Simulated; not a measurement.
# Tl2Cl6Zn, r2SCAN: a self-consistent calculation at fixed positions

Program: an electronic-structure code (development build), plane waves with its own PAW datasets. The cell is a known structure type with other elements put in, at an estimated volume. It was generated, and needn't be a real material.

## Input

Lengths are in Å, energies in eV and positions fractional. Keys for the starting density, mixing and convergence are left out.

```yaml
crystal:
  lattice:
    - [0.0, 4.927985, 4.927985]
    - [4.927985, 0.0, 4.927985]
    - [4.927985, 4.927985, 0.0]
  atoms:
    - { symbol: Tl, position: [0.25, 0.25, 0.25] }
    - { symbol: Tl, position: [0.75, 0.75, 0.75] }
    - { symbol: Cl, position: [0.7698, 0.2302, 0.2302] }
    - { symbol: Cl, position: [0.2302, 0.7698, 0.2302] }
    - { symbol: Cl, position: [0.2302, 0.7698, 0.7698] }
    - { symbol: Cl, position: [0.7698, 0.2302, 0.7698] }
    - { symbol: Cl, position: [0.2302, 0.2302, 0.7698] }
    - { symbol: Cl, position: [0.7698, 0.7698, 0.2302] }
    - { symbol: Zn, position: [0.0, 0.0, 0.0] }
kpoints:
  mp_grid: { grid: [3, 3, 3], shift: [0.0, 0.0, 0.0] }
magnetization:
  spin_polarized: false
scf:
  occupations: { method: fermi_dirac }
  lower_state_search: "off"
hamiltonian:
  pseudopotentials: { kind: paw }
  xc: r2scan
basis:
  ecutwfc: 500
```

## Result

- Free energy: -32751.1838 eV per cell, -3639.0204 eV per atom (its zero depends on the PAW datasets)
- Energy extrapolated to zero smearing: -32751.0128 eV per cell
- Valence electrons: 80
- k-points at the start of the run: 4
- Spin: not polarised

Electrons near each atom are the smooth valence density's integral over a sphere (radii in Å: Tl 1.40, Cl 1.28, Zn 1.40). The spheres may overlap, only waves up to 11 Å⁻¹ are summed, and the values aren't ionic charges.

| Atom | Electrons |
|---|---|
| Tl 1 | 11.10 |
| Tl 2 | 11.10 |
| Cl 3 | 6.16 |
| Cl 4 | 6.16 |
| Cl 5 | 6.16 |
| Cl 6 | 6.16 |
| Cl 7 | 6.16 |
| Cl 8 | 6.16 |
| Zn 9 | 11.84 |

Long-wave Fourier components of the smooth valence density, as its integral over the cell times exp(-iG·r), in electrons:

| h k l | d, Å | Re | Im |
|---|---|---|---|
| 0 0 1 | 5.690 | 14.8 | 0.00 |
| 0 1 0 | 5.690 | 14.8 | 0.00 |
| 1 0 0 | 5.690 | 14.8 | 0.00 |
| 1 1 1 | 5.690 | 14.8 | 0.00 |
| 0 1 1 | 4.928 | 1.59 | 0.00 |
| 1 0 1 | 4.928 | 1.59 | 0.00 |
| 1 1 0 | 4.928 | 1.59 | 0.00 |
| 0 1 -1 | 3.485 | 16.9 | 0.00 |
| 1 0 -1 | 3.485 | 16.9 | 0.00 |
| 1 1 2 | 3.485 | 16.9 | 0.00 |
| 1 2 1 | 3.485 | 16.9 | 0.00 |
| 1 -1 0 | 3.485 | 16.9 | 0.00 |
| 2 1 1 | 3.485 | 16.9 | 0.00 |
| 0 1 2 | 2.972 | 7.48 | 0.00 |

This state isn't known to be the ground state.
